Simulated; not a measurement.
# Cr6Ir2, PBE: a self-consistent calculation at fixed positions

Program: an electronic-structure code (development build), plane waves with its own PAW datasets. The cell is a slab in vacuum. It was generated, and needn't be a real material.

## Input

Lengths are in Å, energies in eV and positions fractional. Keys for the starting density, mixing and convergence are left out.

```yaml
crystal:
  lattice:
    - [4.700768, 0.0, 0.0]
    - [-0.047533, -4.743957, 0.0]
    - [0.0, 0.0, 13.904739]
  atoms:
    - { symbol: Cr, position: [0.941778, 0.262395, 0.032196] }
    - { symbol: Cr, position: [0.733083, 0.485963, 0.211891] }
    - { symbol: Cr, position: [0.979717, 0.73792, 0.055277] }
    - { symbol: Cr, position: [0.214186, 0.475197, 0.221446] }
    - { symbol: Cr, position: [0.489555, 0.999703, 0.12768] }
    - { symbol: Cr, position: [0.470008, 0.981778, 0.282669] }
    - { symbol: Ir, position: [0.962463, 0.984113, 0.213451] }
    - { symbol: Ir, position: [0.502745, 0.465548, 0.039458] }
kpoints:
  mp_grid: { grid: [4, 4, 1], shift: [0.5, 0.5, 0.0] }
magnetization:
  spin_polarized: false
scf:
  occupations: { method: fermi_dirac }
  lower_state_search: "off"
hamiltonian:
  pseudopotentials: { kind: paw }
  xc: pbe
basis:
  ecutwfc: 420
```

## Result

- Free energy: -44128.4262 eV per cell, -5516.0533 eV per atom (its zero depends on the PAW datasets)
- Energy extrapolated to zero smearing: -44128.1882 eV per cell
- Valence electrons: 118
- k-points at the start of the run: 8
- Spin: not polarised

Electrons near each atom are the smooth valence density's integral over a sphere (radii in Å: Cr 1.40, Ir 1.40). The spheres may overlap, only waves up to 11 Å⁻¹ are summed, and the values aren't ionic charges.

| Atom | Electrons |
|---|---|
| Cr 1 | 13.57 |
| Cr 2 | 13.63 |
| Cr 3 | 13.55 |
| Cr 4 | 13.48 |
| Cr 5 | 13.70 |
| Cr 6 | 13.48 |
| Ir 7 | 16.15 |
| Ir 8 | 15.98 |

Long-wave Fourier components of the smooth valence density, as its integral over the cell times exp(-iG·r), in electrons:

| h k l | d, Å | Re | Im |
|---|---|---|---|
| 0 0 1 | 13.905 | 58.5 | -77.6 |
| 0 0 2 | 6.952 | -14.3 | -45.5 |
| 0 1 0 | 4.744 | -1.57 | -3.01 |
| 1 0 0 | 4.700 | 0.36 | 6.36 |
| 0 0 3 | 4.635 | 0.98 | 5.03 |
| 0 1 1 | 4.490 | -9.48 | -9.90 |
| 0 1 -1 | 4.490 | -10.9 | 2.57 |
| 1 0 1 | 4.453 | 7.43 | 9.39 |
| 1 0 -1 | 4.453 | 3.72 | 4.41 |
| 0 1 2 | 3.919 | -13.1 | -0.52 |
| 0 1 -2 | 3.919 | -14.0 | -6.98 |
| 1 0 2 | 3.894 | 10.2 | 0.46 |
| 1 0 -2 | 3.894 | -0.12 | 8.50 |
| 0 0 4 | 3.476 | 32.3 | -9.69 |

This state isn't known to be the ground state.
